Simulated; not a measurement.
# HgAs2O6, PBE: a self-consistent calculation at fixed positions

Program: an electronic-structure code (development build), plane waves with its own PAW datasets. The cell is strained, with displaced atoms. It was generated, and needn't be a real material.

## Input

Lengths are in Å, energies in eV and positions fractional. Keys for the starting density, mixing and convergence are left out.

```yaml
crystal:
  lattice:
    - [4.852745, -0.036353, -0.021253]
    - [-2.457855, 4.400025, -0.005563]
    - [-0.021845, -0.019215, 5.033489]
  atoms:
    - { symbol: Hg, position: [0.003297, 0.006979, 0.00929] }
    - { symbol: As, position: [0.328387, 0.659435, 0.498723] }
    - { symbol: As, position: [0.671363, 0.345851, 0.492293] }
    - { symbol: O, position: [0.376632, 0.989854, 0.303716] }
    - { symbol: O, position: [0.004058, 0.393891, 0.283892] }
    - { symbol: O, position: [0.63286, 0.621401, 0.307507] }
    - { symbol: O, position: [0.012794, 0.629737, 0.695196] }
    - { symbol: O, position: [0.618231, 0.003197, 0.715876] }
    - { symbol: O, position: [0.375576, 0.382515, 0.70729] }
kpoints:
  mp_grid: { grid: [4, 4, 4], shift: [0.0, 0.0, 0.5] }
magnetization:
  spin_polarized: false
scf:
  occupations: { method: gaussian, width: 0.0139 }
  lower_state_search: "off"
hamiltonian:
  pseudopotentials: { kind: paw }
  xc: pbe
basis:
  ecutwfc: 420
```

## Result

- Free energy: -26923.9346 eV per cell, -2991.5483 eV per atom (its zero depends on the PAW datasets)
- Energy extrapolated to zero smearing: -26923.9346 eV per cell
- Valence electrons: 86
- k-points at the start of the run: 32
- Spin: not polarised

Electrons near each atom are the smooth valence density's integral over a sphere (radii in Å: Hg 1.40, As 1.40, O 0.95). The spheres may overlap, only waves up to 11 Å⁻¹ are summed, and the values aren't ionic charges.

| Atom | Electrons |
|---|---|
| Hg 1 | 18.33 |
| As 2 | 16.13 |
| As 3 | 15.89 |
| O 4 | 5.74 |
| O 5 | 5.78 |
| O 6 | 5.81 |
| O 7 | 5.80 |
| O 8 | 5.66 |
| O 9 | 5.73 |

Long-wave Fourier components of the smooth valence density, as the integral over the cell of the density times exp(-iG·r), in electrons:

| h k l | d, Å | Re | Im |
|---|---|---|---|
| 0 0 1 | 5.033 | -17.6 | -1.45 |
| 0 1 0 | 4.381 | -2.30 | 0.44 |
| 1 -1 0 | 4.272 | -0.90 | -0.11 |
| 1 0 0 | 4.219 | 0.06 | -0.81 |
| 0 1 -1 | 3.317 | 26.2 | -1.83 |
| 0 1 1 | 3.292 | 26.2 | -1.60 |
| 1 -1 -1 | 3.263 | 24.7 | 1.52 |
| 1 0 -1 | 3.251 | 23.3 | 1.11 |
| 1 -1 1 | 3.250 | 22.9 | 1.10 |
| 1 0 1 | 3.215 | 24.8 | -1.19 |
| 1 -2 0 | 2.519 | 16.6 | 1.55 |
| 0 0 2 | 2.517 | 8.65 | 0.25 |
| 1 1 0 | 2.486 | 16.8 | -0.47 |
| 2 -1 0 | 2.426 | 17.0 | 0.75 |

This state isn't known to be the ground state.
